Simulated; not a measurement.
# Ru4La2, a composed functional: a self-consistent calculation at fixed positions

Program: an electronic-structure code (development build), plane waves with its own PAW datasets. The cell is a known structure type with other elements put in, at an estimated volume. It was generated, and needn't be a real material.

## Input

Lengths are in Å, energies in eV and positions fractional. Keys for the starting density, mixing and convergence are left out.

```yaml
crystal:
  lattice:
    - [0.0, 3.79641357, 3.79641357]
    - [3.79641357, 0.0, 3.79641357]
    - [3.79641357, 3.79641357, 0.0]
  atoms:
    - { symbol: Ru, position: [0.625, 0.625, 0.625] }
    - { symbol: Ru, position: [0.125, 0.625, 0.625] }
    - { symbol: Ru, position: [0.625, 0.625, 0.125] }
    - { symbol: Ru, position: [0.625, 0.125, 0.625] }
    - { symbol: La, position: [0.0, 0.0, 0.0] }
    - { symbol: La, position: [0.25, 0.25, 0.25] }
kpoints:
  mp_grid: { grid: [4, 4, 4], shift: [0.0, 0.0, 0.0] }
magnetization:
  spin_polarized: false
scf:
  occupations: { method: fermi_dirac }
  lower_state_search: "off"
hamiltonian:
  pseudopotentials: { kind: paw }
  xc: { exchange: pbe, correlation: lda }
basis:
  ecutwfc: 420
```

## Result

- Free energy: -36340.5397 eV per cell, -6056.7566 eV per atom (its zero depends on the PAW datasets)
- Energy extrapolated to zero smearing: -36340.4082 eV per cell
- Valence electrons: 86
- k-points at the start of the run: 8
- Spin: not polarised

Electrons near each atom are the smooth valence density's integral over a sphere (radii in Å: Ru 1.40, La 1.40). The spheres may overlap, only waves up to 11 Å⁻¹ are summed, and the values aren't ionic charges.

| Atom | Electrons |
|---|---|
| Ru 1 | 15.33 |
| Ru 2 | 15.33 |
| Ru 3 | 15.33 |
| Ru 4 | 15.33 |
| La 5 | 8.48 |
| La 6 | 8.48 |

Long-wave Fourier components of the smooth valence density, as its integral over the cell times exp(-iG·r), in electrons:

| h k l | d, Å | Re | Im |
|---|---|---|---|
| 0 0 1 | 4.384 | -11.1 | 11.1 |
| 0 1 0 | 4.384 | -11.1 | 11.1 |
| 1 0 0 | 4.384 | -11.1 | 11.1 |
| 1 1 1 | 4.384 | -11.1 | -11.1 |
| 1 2 1 | 2.684 | 6.38 | 0.00 |
| 2 1 1 | 2.684 | 6.38 | 0.00 |
| 0 1 -1 | 2.684 | 6.38 | 0.00 |
| 1 0 -1 | 2.684 | 6.38 | 0.00 |
| 1 1 2 | 2.684 | 6.38 | 0.00 |
| 1 -1 0 | 2.684 | 6.38 | 0.00 |
| 0 1 2 | 2.289 | 12.4 | 12.4 |
| 0 2 1 | 2.289 | 12.4 | 12.4 |
| 1 0 2 | 2.289 | 12.4 | 12.4 |
| 1 1 -1 | 2.289 | 12.4 | -12.4 |

This state isn't known to be the ground state.
